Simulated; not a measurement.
# SbFe2Na3O6, PBE: a self-consistent calculation at fixed positions

Program: an electronic-structure code (development build), plane waves with its own PAW datasets. The cell is strained, with displaced atoms. It was generated, and needn't be a real material.

## Input

Lengths are in Å, energies in eV and positions fractional. Keys for the starting density, mixing and convergence are left out.

```yaml
crystal:
  lattice:
    - [2.698324, 4.67308, 0.000873]
    - [2.674257, -4.659172, 0.005825]
    - [1.789574, 0.007536, -5.53417]
  atoms:
    - { symbol: Sb, position: [0.972547, 0.990616, 0.013316] }
    - { symbol: Fe, position: [0.634523, 0.315293, 0.018435] }
    - { symbol: Fe, position: [0.315038, 0.699888, 0.979871] }
    - { symbol: Na, position: [0.492486, 0.501375, 0.528178] }
    - { symbol: Na, position: [0.822988, 0.134466, 0.477258] }
    - { symbol: Na, position: [0.196585, 0.813193, 0.533518] }
    - { symbol: O, position: [0.661062, 0.965595, 0.229817] }
    - { symbol: O, position: [0.095189, 0.387153, 0.79045] }
    - { symbol: O, position: [0.357441, 0.057658, 0.79576] }
    - { symbol: O, position: [0.896724, 0.61099, 0.204867] }
    - { symbol: O, position: [0.735267, 0.735335, 0.803353] }
    - { symbol: O, position: [0.255352, 0.279321, 0.174249] }
kpoints:
  mp_grid: { grid: [4, 4, 3], shift: [0.5, 0.5, 0.0] }
magnetization:
  spin_polarized: false
scf:
  occupations: { method: fermi_dirac }
  lower_state_search: "off"
hamiltonian:
  pseudopotentials: { kind: paw }
  xc: pbe
basis:
  ecutwfc: 420
```

## Result

- Free energy: -23307.1696 eV per cell, -1942.2641 eV per atom (its zero depends on the PAW datasets)
- Energy extrapolated to zero smearing: -23307.0903 eV per cell
- Valence electrons: 110
- k-points at the start of the run: 24
- Spin: not polarised

Electrons near each atom are the smooth valence density's integral over a sphere (radii in Å: Sb 1.40, Fe 1.40, Na 1.40, O 0.95). The spheres may overlap, only waves up to 11 Å⁻¹ are summed, and the values aren't ionic charges.

| Atom | Electrons |
|---|---|
| Sb 1 | 14.01 |
| Fe 2 | 15.63 |
| Fe 3 | 15.70 |
| Na 4 | 8.54 |
| Na 5 | 8.74 |
| Na 6 | 8.47 |
| O 7 | 5.79 |
| O 8 | 5.67 |
| O 9 | 5.70 |
| O 10 | 5.68 |
| O 11 | 5.64 |
| O 12 | 5.68 |

Long-wave Fourier components of the smooth valence density, as its integral over the cell times exp(-iG·r), in electrons:

| h k l | d, Å | Re | Im |
|---|---|---|---|
| 0 0 1 | 5.536 | 26.6 | 1.26 |
| 1 -1 0 | 4.666 | -0.89 | 1.14 |
| 1 0 0 | 4.493 | -3.17 | -0.54 |
| 0 1 0 | 4.476 | 2.60 | 1.76 |
| 1 0 1 | 4.067 | 8.99 | -3.16 |
| 0 1 1 | 4.051 | -4.84 | -3.35 |
| 1 -1 1 | 3.570 | -1.07 | -5.30 |
| 1 -1 -1 | 3.566 | -1.45 | -4.19 |
| 1 0 -1 | 3.103 | -10.1 | 1.09 |
| 0 1 -1 | 3.099 | 4.52 | 0.92 |
| 0 0 2 | 2.768 | 26.2 | -3.98 |
| 1 0 2 | 2.705 | -6.14 | -1.96 |
| 0 1 2 | 2.700 | -3.27 | 4.11 |
| 2 -1 0 | 2.663 | 7.52 | 13.0 |

This state isn't known to be the ground state.
